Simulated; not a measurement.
# Dy, r2SCAN: a self-consistent calculation at fixed positions

Program: an electronic-structure code (development build), plane waves with its own PAW datasets. The cell is a known structure type with other elements put in, then strained and with its atoms displaced. It was generated, and needn't be a real material.

## Input

Lengths are in Å, energies in eV and positions fractional. Keys for the starting density, mixing and convergence are left out.

```yaml
crystal:
  lattice:
    - [0.000981, 3.362935, -0.001457]
    - [3.360769, 0.000981, 9.1e-05]
    - [1.680806, 1.683066, -2.551504]
  atoms:
    - { symbol: Dy, position: [0.013223, 0.034112, 0.006477] }
kpoints:
  mp_grid: { grid: [6, 6, 7], shift: [0.5, 0.0, 0.5] }
magnetization:
  spin_polarized: false
scf:
  occupations: { method: fermi_dirac }
  lower_state_search: standard
hamiltonian:
  pseudopotentials: { kind: paw }
  xc: r2scan
basis:
  ecutwfc: 500
```

## Result

- Free energy: -10613.3172 eV per cell, -10613.3172 eV per atom (its zero depends on the PAW datasets)
- Energy extrapolated to zero smearing: -10613.1727 eV per cell
- Valence electrons: 20
- k-points at the start of the run: 126
- Spin: not polarised

Electrons near each atom are the smooth valence density's integral over a sphere (radii in Å: Dy 1.40). The spheres may overlap, only waves up to 11 Å⁻¹ are summed, and the values aren't ionic charges.

| Atom | Electrons |
|---|---|
| Dy 1 | 17.93 |

Long-wave Fourier components of the smooth valence density, as its integral over the cell times exp(-iG·r), in electrons:

| h k l | d, Å | Re | Im |
|---|---|---|---|
| 1 0 1 | 2.809 | 11.9 | -1.48 |
| 1 0 0 | 2.807 | 11.9 | -0.99 |
| 0 1 0 | 2.807 | 11.7 | -2.55 |
| 0 1 1 | 2.807 | 11.6 | -3.02 |
| 0 0 1 | 2.551 | 11.1 | -0.45 |
| 1 1 1 | 2.378 | 9.88 | -3.48 |
| 1 -1 0 | 2.377 | 10.4 | 1.37 |
| 1 1 2 | 1.740 | 6.66 | -2.65 |
| 1 -1 1 | 1.739 | 7.14 | 0.65 |
| 1 1 0 | 1.739 | 6.84 | -2.10 |
| 1 -1 -1 | 1.738 | 7.05 | 1.22 |
| 2 0 1 | 1.681 | 6.61 | -1.39 |
| 0 2 1 | 1.680 | 6.00 | -3.05 |
| 1 0 2 | 1.518 | 5.55 | -0.92 |

This state isn't known to be the ground state.
